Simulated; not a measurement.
# Mn6O16Cd4S, a composed functional: a self-consistent calculation at fixed positions

Program: an electronic-structure code (development build), plane waves with its own PAW datasets. The cell is a crystal's, with a point defect. It was generated, and needn't be a real material.

## Input

Lengths are in Å, energies in eV and positions fractional. Keys for the starting density, mixing and convergence are left out.

```yaml
crystal:
  lattice:
    - [0.00909, 5.903808, 0.005428]
    - [5.480096, -2.943447, 0.051159]
    - [3.251373, -0.003533, -9.380796]
  atoms:
    - { symbol: Mn, position: [0.269575, 0.99174, 0.990023], spin: 4.5 }
    - { symbol: Mn, position: [0.282033, 0.002445, 0.520071], spin: 4.5 }
    - { symbol: Mn, position: [0.725213, 0.0078, 0.019738], spin: 4.5 }
    - { symbol: Mn, position: [0.744717, 0.989297, 0.508757], spin: 4.5 }
    - { symbol: O, position: [0.057433, 0.178041, 0.044123] }
    - { symbol: O, position: [0.057736, 0.140822, 0.550511] }
    - { symbol: O, position: [0.924356, 0.839434, 0.451055] }
    - { symbol: O, position: [0.926938, 0.836394, 0.953721] }
    - { symbol: Mn, position: [0.99569, 0.984974, 0.250231], spin: 4.5 }
    - { symbol: Mn, position: [0.038551, 0.017711, 0.755416], spin: 4.5 }
    - { symbol: O, position: [0.291405, 0.17367, 0.295994] }
    - { symbol: O, position: [0.311095, 0.158954, 0.803934] }
    - { symbol: O, position: [0.118103, 0.803712, 0.199264] }
    - { symbol: O, position: [0.115913, 0.811429, 0.693547] }
    - { symbol: O, position: [0.669817, 0.83528, 0.182046] }
    - { symbol: O, position: [0.658554, 0.834394, 0.684653] }
    - { symbol: O, position: [0.845991, 0.165596, 0.306158] }
    - { symbol: O, position: [0.858876, 0.198043, 0.805432] }
    - { symbol: Cd, position: [0.700444, 0.431475, 0.182305] }
    - { symbol: Cd, position: [0.698108, 0.439898, 0.683764] }
    - { symbol: Cd, position: [0.25552, 0.558196, 0.33494] }
    - { symbol: Cd, position: [0.284736, 0.571688, 0.835644] }
    - { symbol: O, position: [0.586438, 0.210383, 0.039933] }
    - { symbol: O, position: [0.604007, 0.193821, 0.535759] }
    - { symbol: O, position: [0.427553, 0.78757, 0.473827] }
    - { symbol: O, position: [0.396797, 0.803291, 0.959543] }
    - { symbol: S, position: [0.288544, 0.451305, 0.592345] }
kpoints:
  mp_grid: { grid: [4, 4, 2], shift: [0.5, 0.5, 0.5] }
magnetization:
  spin_polarized: true
scf:
  occupations: { method: fermi_dirac, width: 0.1445 }
hamiltonian:
  pseudopotentials: { kind: paw }
  xc: { exchange: { b88: 0.58, rpbe: 0.42 }, correlation: lyp }
total_charge: -2
basis:
  ecutwfc: 420
```

## Result

- Free energy: -66480.4596 eV per cell, -2462.2392 eV per atom (its zero depends on the PAW datasets)
- Energy extrapolated to zero smearing: -66480.2332 eV per cell
- Valence electrons: 274
- k-points at the start of the run: 16
- Spin: collinear

Electrons near each atom are the smooth valence density's integral over a sphere (radii in Å: Mn 1.40, O 0.95, Cd 1.40, S 1.32). The spheres may overlap, only waves up to 11 Å⁻¹ are summed, and the values aren't ionic charges. The spin moments are the program's own, from other spheres that don't overlap.

| Atom | Electrons | Spin moment, μB |
|---|---|---|
| Mn 1 | 16.17 | -2.15 |
| Mn 2 | 15.95 | -2.16 |
| Mn 3 | 16.70 | 1.86 |
| Mn 4 | 17.17 | 1.82 |
| O 5 | 5.75 | 0.05 |
| O 6 | 5.91 | 0.01 |
| O 7 | 5.76 | 0.03 |
| O 8 | 5.74 | -0.03 |
| Mn 9 | 16.47 | 2.04 |
| Mn 10 | 16.86 | 1.43 |
| O 11 | 5.75 | 0.05 |
| O 12 | 6.02 | 0.07 |
| O 13 | 5.77 | 0.05 |
| O 14 | 5.84 | -0.01 |
| O 15 | 5.92 | 0.10 |
| O 16 | 5.81 | 0.09 |
| O 17 | 5.73 | 0.04 |
| O 18 | 5.67 | 0.01 |
| Cd 19 | 18.71 | 0.01 |
| Cd 20 | 18.77 | 0.00 |
| Cd 21 | 18.78 | 0.01 |
| Cd 22 | 18.83 | 0.00 |
| O 23 | 5.76 | -0.03 |
| O 24 | 5.80 | -0.06 |
| O 25 | 5.84 | 0.00 |
| O 26 | 5.82 | -0.06 |
| S 27 | 5.83 | -0.01 |

Long-wave Fourier components of the smooth valence density, as its integral over the cell times exp(-iG·r), in electrons:

| h k l | d, Å | Re | Im |
|---|---|---|---|
| 0 0 1 | 9.412 | -3.80 | 5.15 |
| 0 1 1 | 5.325 | 4.04 | -1.05 |
| 0 1 0 | 5.200 | 47.4 | -0.37 |
| 1 0 0 | 5.142 | 10.0 | -6.13 |
| 1 -1 0 | 5.127 | 13.3 | 2.34 |
| 1 0 1 | 4.841 | 8.41 | -2.75 |
| 1 -1 -1 | 4.835 | -7.47 | -6.59 |
| 0 0 2 | 4.706 | -7.85 | -6.58 |
| 1 0 -1 | 4.243 | -9.00 | 5.79 |
| 1 -1 1 | 4.229 | -2.61 | -2.95 |
| 0 1 2 | 4.221 | 40.0 | -1.87 |
| 0 1 -1 | 4.040 | 1.63 | -0.44 |
| 1 -1 -2 | 3.778 | 18.4 | 16.8 |
| 1 0 2 | 3.777 | 25.6 | 6.30 |

This state isn't known to be the ground state.
